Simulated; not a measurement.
# Bi2K4Ag2, r2SCAN: a self-consistent calculation at fixed positions

Program: an electronic-structure code (development build), plane waves with its own PAW datasets. The cell is a crystal's, with a point defect. It was generated, and needn't be a real material.

## Input

Lengths are in Å, energies in eV and positions fractional. Keys for the starting density, mixing and convergence are left out.

```yaml
crystal:
  lattice:
    - [5.214999, 4.173902, 0.037079]
    - [5.219207, -4.179205, 0.065441]
    - [-0.061454, 0.021424, -6.237667]
  atoms:
    - { symbol: Bi, position: [0.224677, 0.769814, 0.746759] }
    - { symbol: Bi, position: [0.771329, 0.225866, 0.256847] }
    - { symbol: K, position: [0.500733, 0.49656, 0.998158] }
    - { symbol: Ag, position: [0.509304, 0.507646, 0.501018] }
    - { symbol: Ag, position: [0.681188, 0.978999, 0.735349] }
    - { symbol: K, position: [0.323997, 0.023933, 0.246696] }
    - { symbol: K, position: [0.975686, 0.67585, 0.256166] }
    - { symbol: K, position: [0.024028, 0.320997, 0.75391] }
kpoints:
  mp_grid: { grid: [3, 3, 3], shift: [0.5, 0.5, 0.5] }
magnetization:
  spin_polarized: false
scf:
  occupations: { method: cold, width: 0.0126 }
  lower_state_search: "off"
hamiltonian:
  pseudopotentials: { kind: paw }
  xc: r2scan
basis:
  ecutwfc: 500
```

## Result

- Free energy: -46199.8600 eV per cell, -5774.9825 eV per atom (its zero depends on the PAW datasets)
- Energy extrapolated to zero smearing: -46199.8600 eV per cell
- Valence electrons: 104
- k-points at the start of the run: 14
- Spin: not polarised

Electrons near each atom are the smooth valence density's integral over a sphere (radii in Å: Bi 1.40, K 1.40, Ag 1.40). The spheres may overlap, only waves up to 11 Å⁻¹ are summed, and the values aren't ionic charges.

| Atom | Electrons |
|---|---|
| Bi 1 | 12.98 |
| Bi 2 | 12.99 |
| K 3 | 8.04 |
| Ag 4 | 18.10 |
| Ag 5 | 17.82 |
| K 6 | 7.84 |
| K 7 | 7.84 |
| K 8 | 7.84 |

Long-wave Fourier components of the smooth valence density, as the integral over the cell of the density times exp(-iG·r), in electrons:

| h k l | d, Å | Re | Im |
|---|---|---|---|
| 0 1 0 | 6.523 | -3.24 | 1.80 |
| 1 0 0 | 6.518 | -16.7 | 10.0 |
| 0 0 1 | 6.237 | -12.1 | 9.79 |
| 1 1 0 | 5.216 | 26.7 | 7.07 |
| 0 1 -1 | 4.548 | 21.1 | -9.87 |
| 1 0 -1 | 4.522 | 5.29 | 0.87 |
| 1 0 1 | 4.490 | 13.4 | -6.11 |
| 0 1 1 | 4.469 | -5.58 | 7.38 |
| 1 -1 0 | 4.176 | -9.22 | 8.23 |
| 1 1 -1 | 4.041 | -0.90 | 4.25 |
| 1 1 1 | 3.963 | -16.2 | -4.00 |
| 1 -1 1 | 3.481 | -31.9 | -3.14 |
| 1 -1 -1 | 3.459 | 16.8 | 1.05 |
| 0 2 0 | 3.262 | 13.8 | 0.21 |

This state isn't known to be the ground state.
